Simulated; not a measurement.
# Pr4Au2P4O2, a composed functional: a self-consistent calculation at fixed positions

Program: an electronic-structure code (development build), plane waves with its own PAW datasets. The cell is strained, with displaced atoms. It was generated, and needn't be a real material.

## Input

Lengths are in Å, energies in eV and positions fractional. Keys for the starting density, mixing and convergence are left out.

```yaml
crystal:
  lattice:
    - [0.088116, 4.268174, -0.124943]
    - [7.522368, -1.977393, 0.149939]
    - [-1.068895, 2.334732, -7.559063]
  atoms:
    - { symbol: Pr, position: [0.156133, 0.940248, 0.684784] }
    - { symbol: Pr, position: [0.846436, 0.074474, 0.311892] }
    - { symbol: Pr, position: [0.179904, 0.591301, 0.28131] }
    - { symbol: Pr, position: [0.771567, 0.382737, 0.761121] }
    - { symbol: Au, position: [0.333039, 0.680697, 0.889493] }
    - { symbol: Au, position: [0.63181, 0.317402, 0.110107] }
    - { symbol: P, position: [0.128079, 0.251921, 0.958835] }
    - { symbol: P, position: [0.872821, 0.717831, 0.00587] }
    - { symbol: P, position: [0.541988, 0.649602, 0.556922] }
    - { symbol: P, position: [0.402589, 0.329365, 0.455193] }
    - { symbol: O, position: [0.210546, 0.918115, 0.375628] }
    - { symbol: O, position: [0.732316, 0.045241, 0.625495] }
kpoints:
  mp_grid: { grid: [5, 3, 3], shift: [0.5, 0.5, 0.0] }
magnetization:
  spin_polarized: false
scf:
  occupations: { method: fermi_dirac }
  lower_state_search: "off"
hamiltonian:
  pseudopotentials: { kind: paw }
  xc:
    exchange: { pbe: { weight: 1.0, kappa: 0.912, mu: 0.1495 } }
    correlation: pbe
basis:
  ecutwfc: 420
```

## Result

- Free energy: -57621.0984 eV per cell, -4801.7582 eV per atom (its zero depends on the PAW datasets)
- Energy extrapolated to zero smearing: -57620.2622 eV per cell
- Valence electrons: 122
- k-points at the start of the run: 23
- Spin: not polarised

Electrons near each atom are the smooth valence density's integral over a sphere (radii in Å: Pr 1.40, Au 1.40, P 1.39, O 0.95). The spheres may overlap, only waves up to 11 Å⁻¹ are summed, and the values aren't ionic charges.

| Atom | Electrons |
|---|---|
| Pr 1 | 10.46 |
| Pr 2 | 10.37 |
| Pr 3 | 10.40 |
| Pr 4 | 10.49 |
| Au 5 | 18.37 |
| Au 6 | 18.16 |
| P 7 | 4.88 |
| P 8 | 5.51 |
| P 9 | 4.53 |
| P 10 | 4.50 |
| O 11 | 5.57 |
| O 12 | 5.60 |

Long-wave Fourier components of the smooth valence density, as its integral over the cell times exp(-iG·r), in electrons:

| h k l | d, Å | Re | Im |
|---|---|---|---|
| 0 0 1 | 7.473 | 9.04 | 1.42 |
| 0 1 0 | 7.465 | -6.78 | -1.62 |
| 0 1 -1 | 5.763 | -8.29 | -2.98 |
| 0 1 1 | 4.903 | -31.6 | -0.70 |
| 1 0 1 | 4.014 | -4.02 | -0.33 |
| 1 -1 1 | 4.005 | -10.5 | -3.45 |
| 1 0 0 | 3.986 | -4.02 | -2.03 |
| 1 -1 0 | 3.808 | -18.2 | -2.32 |
| 0 0 2 | 3.737 | -9.82 | 4.49 |
| 0 2 0 | 3.732 | -5.03 | -0.13 |
| 0 1 -2 | 3.579 | 17.5 | 5.16 |
| 0 2 -1 | 3.576 | -21.2 | 0.42 |
| 1 -1 2 | 3.305 | -10.3 | -4.10 |
| 1 1 0 | 3.282 | 40.8 | 4.35 |

This state isn't known to be the ground state.
